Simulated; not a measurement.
# O8Te2Ni2, r2SCAN: a self-consistent calculation at fixed positions

Program: an electronic-structure code (development build), plane waves with its own PAW datasets. The cell is a known structure type with other elements put in, at an estimated volume. It was generated, and needn't be a real material.

## Input

Lengths are in Å, energies in eV and positions fractional. Keys for the starting density, mixing and convergence are left out.

```yaml
crystal:
  lattice:
    - [2.837824, 4.249387, 0.0]
    - [2.837824, -4.249387, 0.0]
    - [0.0, 0.0, -6.667785]
  atoms:
    - { symbol: O, position: [0.718, 0.772, 0.75] }
    - { symbol: O, position: [0.282, 0.228, 0.25] }
    - { symbol: O, position: [0.772, 0.718, 0.25] }
    - { symbol: O, position: [0.228, 0.282, 0.75] }
    - { symbol: O, position: [0.243, 0.757, 0.978] }
    - { symbol: O, position: [0.757, 0.243, 0.478] }
    - { symbol: O, position: [0.757, 0.243, 0.022] }
    - { symbol: O, position: [0.243, 0.757, 0.522] }
    - { symbol: Te, position: [0.354, 0.646, 0.75] }
    - { symbol: Te, position: [0.646, 0.354, 0.25] }
    - { symbol: Ni, position: [0.0, 0.0, 0.0] }
    - { symbol: Ni, position: [0.0, 0.0, 0.5] }
kpoints:
  mp_grid: { grid: [4, 4, 3], shift: [0.5, 0.5, 0.5] }
magnetization:
  spin_polarized: false
scf:
  occupations: { method: gaussian, width: 0.0451 }
  lower_state_search: "off"
hamiltonian:
  pseudopotentials: { kind: paw }
  xc: r2scan
basis:
  ecutwfc: 500
```

## Result

- Free energy: -30214.1610 eV per cell, -2517.8467 eV per atom (its zero depends on the PAW datasets)
- Energy extrapolated to zero smearing: -30214.1543 eV per cell
- Valence electrons: 116
- k-points at the start of the run: 12
- Spin: not polarised

Electrons near each atom are the smooth valence density's integral over a sphere (radii in Å: O 0.95, Te 1.40, Ni 1.38). The spheres may overlap, only waves up to 11 Å⁻¹ are summed, and the values aren't ionic charges.

| Atom | Electrons |
|---|---|
| O 1 | 5.85 |
| O 2 | 5.85 |
| O 3 | 5.85 |
| O 4 | 5.85 |
| O 5 | 5.76 |
| O 6 | 5.76 |
| O 7 | 5.76 |
| O 8 | 5.76 |
| Te 9 | 16.14 |
| Te 10 | 16.14 |
| Ni 11 | 17.19 |
| Ni 12 | 17.19 |

Long-wave Fourier components of the smooth valence density, as its integral over the cell times exp(-iG·r), in electrons:

| h k l | d, Å | Re | Im |
|---|---|---|---|
| 0 1 0 | 4.720 | 16.9 | 0.00 |
| 1 0 0 | 4.720 | 16.9 | 0.00 |
| 1 -1 0 | 4.249 | 23.1 | 0.00 |
| 0 1 1 | 3.852 | -20.1 | 0.00 |
| 0 1 -1 | 3.852 | 20.1 | 0.00 |
| 1 0 1 | 3.852 | 20.1 | 0.00 |
| 1 0 -1 | 3.852 | -20.1 | 0.00 |
| 1 -1 1 | 3.583 | -26.2 | 0.00 |
| 1 -1 -1 | 3.583 | 26.2 | 0.00 |
| 0 0 2 | 3.334 | 7.71 | 0.00 |
| 1 1 0 | 2.838 | 43.4 | 0.00 |
| 0 1 2 | 2.723 | 37.3 | 0.00 |
| 0 1 -2 | 2.723 | 37.3 | 0.00 |
| 1 0 2 | 2.723 | 37.3 | 0.00 |

This state isn't known to be the ground state.
